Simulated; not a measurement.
# O10Mo2GaLi2, PBE: a self-consistent calculation at fixed positions

Program: an electronic-structure code (development build), plane waves with its own PAW datasets. The cell is a known structure type with other elements put in, at an estimated volume. It was generated, and needn't be a real material.

## Input

Lengths are in Å, energies in eV and positions fractional. Keys for the starting density, mixing and convergence are left out.

```yaml
crystal:
  lattice:
    - [5.258378, 0.0, 0.0]
    - [-1.39909, 5.561397, 0.0]
    - [-1.490869, -3.002937, 7.407058]
  atoms:
    - { symbol: O, position: [0.209, 0.2081, 0.8464] }
    - { symbol: O, position: [0.791, 0.7919, 0.1536] }
    - { symbol: Mo, position: [0.08559, 0.34926, 0.69889] }
    - { symbol: Mo, position: [0.91441, 0.65074, 0.30111] }
    - { symbol: Ga, position: [0.0, 0.0, 0.0] }
    - { symbol: O, position: [0.3108, 0.0628, 0.1587] }
    - { symbol: O, position: [0.6892, 0.9372, 0.8413] }
    - { symbol: O, position: [0.3096, 0.4277, 0.5812] }
    - { symbol: O, position: [0.6904, 0.5723, 0.4188] }
    - { symbol: Li, position: [0.4796, 0.2157, 0.4253] }
    - { symbol: Li, position: [0.5204, 0.7843, 0.5747] }
    - { symbol: O, position: [0.0287, 0.6292, 0.8257] }
    - { symbol: O, position: [0.9713, 0.3708, 0.1743] }
    - { symbol: O, position: [0.7821, 0.1364, 0.5488] }
    - { symbol: O, position: [0.2179, 0.8636, 0.4512] }
kpoints:
  mp_grid: { grid: [4, 4, 3], shift: [0.5, 0.0, 0.5] }
magnetization:
  spin_polarized: false
scf:
  occupations: { method: gaussian, width: 0.1458 }
  lower_state_search: "off"
hamiltonian:
  pseudopotentials: { kind: paw }
  xc: pbe
basis:
  ecutwfc: 420
```

## Result

- Free energy: -19775.8515 eV per cell, -1318.3901 eV per atom (its zero depends on the PAW datasets)
- Energy extrapolated to zero smearing: -19775.7469 eV per cell
- Valence electrons: 107
- k-points at the start of the run: 24
- Spin: not polarised

Electrons near each atom are the smooth valence density's integral over a sphere (radii in Å: O 0.95, Mo 1.40, Ga 1.40, Li 1.40). The spheres may overlap, only waves up to 11 Å⁻¹ are summed, and the values aren't ionic charges.

| Atom | Electrons |
|---|---|
| O 1 | 5.68 |
| O 2 | 5.68 |
| Mo 3 | 14.89 |
| Mo 4 | 14.89 |
| Ga 5 | 12.92 |
| O 6 | 5.45 |
| O 7 | 5.45 |
| O 8 | 5.79 |
| O 9 | 5.79 |
| Li 10 | 3.39 |
| Li 11 | 3.39 |
| O 12 | 5.71 |
| O 13 | 5.71 |
| O 14 | 5.79 |
| O 15 | 5.79 |

Long-wave Fourier components of the smooth valence density, as its integral over the cell times exp(-iG·r), in electrons:

| h k l | d, Å | Re | Im |
|---|---|---|---|
| 0 0 1 | 7.407 | -3.49 | 0.00 |
| 0 1 -1 | 5.257 | 1.91 | 0.00 |
| 0 1 0 | 5.154 | 2.07 | 0.00 |
| 1 0 0 | 4.892 | 31.9 | 0.00 |
| 1 0 -1 | 4.744 | 1.23 | 0.00 |
| 1 -1 0 | 4.311 | 11.8 | 0.00 |
| 1 -1 1 | 3.837 | -15.9 | 0.00 |
| 0 1 -2 | 3.748 | 32.8 | 0.00 |
| 0 0 2 | 3.704 | -2.06 | 0.00 |
| 0 1 1 | 3.638 | 31.6 | 0.00 |
| 1 0 1 | 3.637 | 25.4 | 0.00 |
| 1 -1 -1 | 3.624 | 39.0 | 0.00 |
| 1 0 -2 | 3.460 | -4.73 | 0.00 |
| 1 1 -1 | 3.371 | 4.38 | 0.00 |

This state isn't known to be the ground state.
